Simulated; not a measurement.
# Pb2Tl4Zr2Se8, r2SCAN: a self-consistent calculation at fixed positions

Program: an electronic-structure code (development build), plane waves with its own PAW datasets. The cell is a known structure type with other elements put in, then strained and with its atoms displaced. It was generated, and needn't be a real material.

## Input

Lengths are in Å, energies in eV and positions fractional. Keys for the starting density, mixing and convergence are left out.

```yaml
crystal:
  lattice:
    - [0.092697, 8.327627, -0.015878]
    - [7.764554, -4.076565, -0.000481]
    - [2.244437, 0.037341, -6.330799]
  atoms:
    - { symbol: Pb, position: [0.632268, 0.999862, 0.748109] }
    - { symbol: Pb, position: [0.378604, 0.002251, 0.243382] }
    - { symbol: Tl, position: [0.621923, 0.495402, 0.773464] }
    - { symbol: Tl, position: [0.118263, 0.496857, 0.734516] }
    - { symbol: Tl, position: [0.377204, 0.502432, 0.223672] }
    - { symbol: Tl, position: [0.868529, 0.499309, 0.27348] }
    - { symbol: Zr, position: [0.122462, 0.998971, 0.754275] }
    - { symbol: Zr, position: [0.876095, 0.997249, 0.251662] }
    - { symbol: Se, position: [0.199432, 0.196618, 0.993691] }
    - { symbol: Se, position: [0.007926, 0.804227, 0.502314] }
    - { symbol: Se, position: [0.80242, 0.808699, 0.002323] }
    - { symbol: Se, position: [0.003944, 0.200628, 0.496471] }
    - { symbol: Se, position: [0.449002, 0.220506, 0.529078] }
    - { symbol: Se, position: [0.232452, 0.776763, 0.967486] }
    - { symbol: Se, position: [0.551943, 0.785997, 0.462617] }
    - { symbol: Se, position: [0.753123, 0.215681, 0.034957] }
kpoints:
  mp_grid: { grid: [3, 3, 3], shift: [0.5, 0.5, 0.0] }
magnetization:
  spin_polarized: false
scf:
  occupations: { method: fermi_dirac }
  lower_state_search: "off"
hamiltonian:
  pseudopotentials: { kind: paw }
  xc: r2scan
basis:
  ecutwfc: 500
```

## Result

- Free energy: -121905.5686 eV per cell, -7619.0980 eV per atom (its zero depends on the PAW datasets)
- Energy extrapolated to zero smearing: -121905.5678 eV per cell
- Valence electrons: 232
- k-points at the start of the run: 14
- Spin: not polarised

Electrons near each atom are the smooth valence density's integral over a sphere (radii in Å: Pb 1.40, Tl 1.40, Zr 1.40, Se 1.40). The spheres may overlap, only waves up to 11 Å⁻¹ are summed, and the values aren't ionic charges.

| Atom | Electrons |
|---|---|
| Pb 1 | 11.91 |
| Pb 2 | 11.91 |
| Tl 3 | 11.22 |
| Tl 4 | 11.22 |
| Tl 5 | 11.22 |
| Tl 6 | 11.22 |
| Zr 7 | 10.11 |
| Zr 8 | 10.08 |
| Se 9 | 15.25 |
| Se 10 | 15.22 |
| Se 11 | 15.27 |
| Se 12 | 15.22 |
| Se 13 | 15.14 |
| Se 14 | 15.14 |
| Se 15 | 15.16 |
| Se 16 | 15.15 |

Long-wave Fourier components of the smooth valence density, as its integral over the cell times exp(-iG·r), in electrons:

| h k l | d, Å | Re | Im |
|---|---|---|---|
| 0 1 0 | 7.358 | 31.1 | -0.66 |
| 1 0 0 | 7.309 | 10.3 | 0.26 |
| 1 -1 0 | 7.186 | 11.4 | -0.63 |
| 0 0 1 | 6.328 | 1.21 | -0.60 |
| 0 1 1 | 5.867 | 0.80 | -0.02 |
| 1 0 1 | 5.245 | 10.2 | 1.87 |
| 1 -1 -1 | 5.179 | -10.9 | -0.48 |
| 1 0 -1 | 4.427 | -1.03 | -2.12 |
| 1 -1 1 | 4.411 | -2.01 | 0.29 |
| 1 1 0 | 4.263 | -1.07 | 2.29 |
| 1 -2 0 | 4.190 | 1.62 | 1.82 |
| 2 -1 0 | 4.163 | -4.33 | -1.08 |
| 0 1 -1 | 4.158 | -0.49 | 0.80 |
| 1 1 1 | 4.143 | 5.60 | 2.35 |

This state isn't known to be the ground state.
